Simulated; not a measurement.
# NIrF3, B3LYP5: a self-consistent calculation at fixed positions

Program: an electronic-structure code (development build), plane waves with its own PAW datasets. The cell is a known structure type with other elements put in, then strained and with its atoms displaced. It was generated, and needn't be a real material.

## Input

Lengths are in Å, energies in eV and positions fractional. Keys for the starting density, mixing and convergence are left out.

```yaml
crystal:
  lattice:
    - [3.600353, 0.104259, -0.037184]
    - [0.104259, 3.476883, 0.048575]
    - [-0.037184, 0.048575, 3.623937]
  atoms:
    - { symbol: "N", position: [0.008073, 0.993262, 0.004332] }
    - { symbol: Ir, position: [0.486283, 0.478994, 0.508573], spin: 1.0 }
    - { symbol: F, position: [0.503091, 0.477399, 0.994898] }
    - { symbol: F, position: [0.995389, 0.509095, 0.487858] }
    - { symbol: F, position: [0.484144, 0.007786, 0.500465] }
kpoints:
  mp_grid: { grid: [5, 5, 5], shift: [0, 0, 0] }
magnetization:
  spin_polarized: true
scf:
  occupations: { method: fermi_dirac }
hamiltonian:
  pseudopotentials: { kind: paw }
  xc: b3lyp5
basis:
  ecutwfc: 420
```

## Result

- Free energy: -14739.8806 eV per cell, -2947.9761 eV per atom (its zero depends on the PAW datasets)
- Energy extrapolated to zero smearing: -14739.8801 eV per cell
- Valence electrons: 43
- k-points at the start of the run: 63
- Spin: collinear
- Total spin moment of the cell: about -3.0 μB

Electrons near each atom are the smooth valence density's integral over a sphere (radii in Å: N 1.02, Ir 1.40, F 0.96). The spheres may overlap, only waves up to 11 Å⁻¹ are summed, and the values aren't ionic charges. The spin moments are the program's own, from other spheres that don't overlap.

| Atom | Electrons | Spin moment, μB |
|---|---|---|
| N 1 | 4.20 | -2.43 |
| Ir 2 | 18.77 | -0.03 |
| F 3 | 7.06 | -0.07 |
| F 4 | 7.07 | -0.07 |
| F 5 | 7.25 | -0.06 |

Long-wave Fourier components of the smooth valence density, as its integral over the cell times exp(-iG·r), in electrons:

| h k l | d, Å | Re | Im |
|---|---|---|---|
| 0 0 1 | 3.622 | -13.6 | 0.27 |
| 1 0 0 | 3.595 | -13.5 | -1.46 |
| 0 1 0 | 3.471 | -13.2 | -2.05 |
| 1 0 -1 | 2.580 | 6.16 | 2.12 |
| 1 1 0 | 2.575 | 6.01 | 2.29 |
| 0 1 1 | 2.542 | 6.16 | 0.17 |
| 1 0 1 | 2.524 | 6.03 | -0.05 |
| 0 1 -1 | 2.472 | 5.64 | 0.70 |
| 1 -1 0 | 2.426 | 5.59 | -2.49 |
| 1 1 1 | 2.104 | 8.45 | -0.07 |
| 1 1 -1 | 2.093 | 8.61 | -1.53 |
| 1 -1 -1 | 2.049 | 8.19 | -0.32 |
| 1 -1 1 | 1.984 | 8.05 | 1.07 |
| 0 0 2 | 1.811 | 17.1 | 0.16 |

This state isn't known to be the ground state.
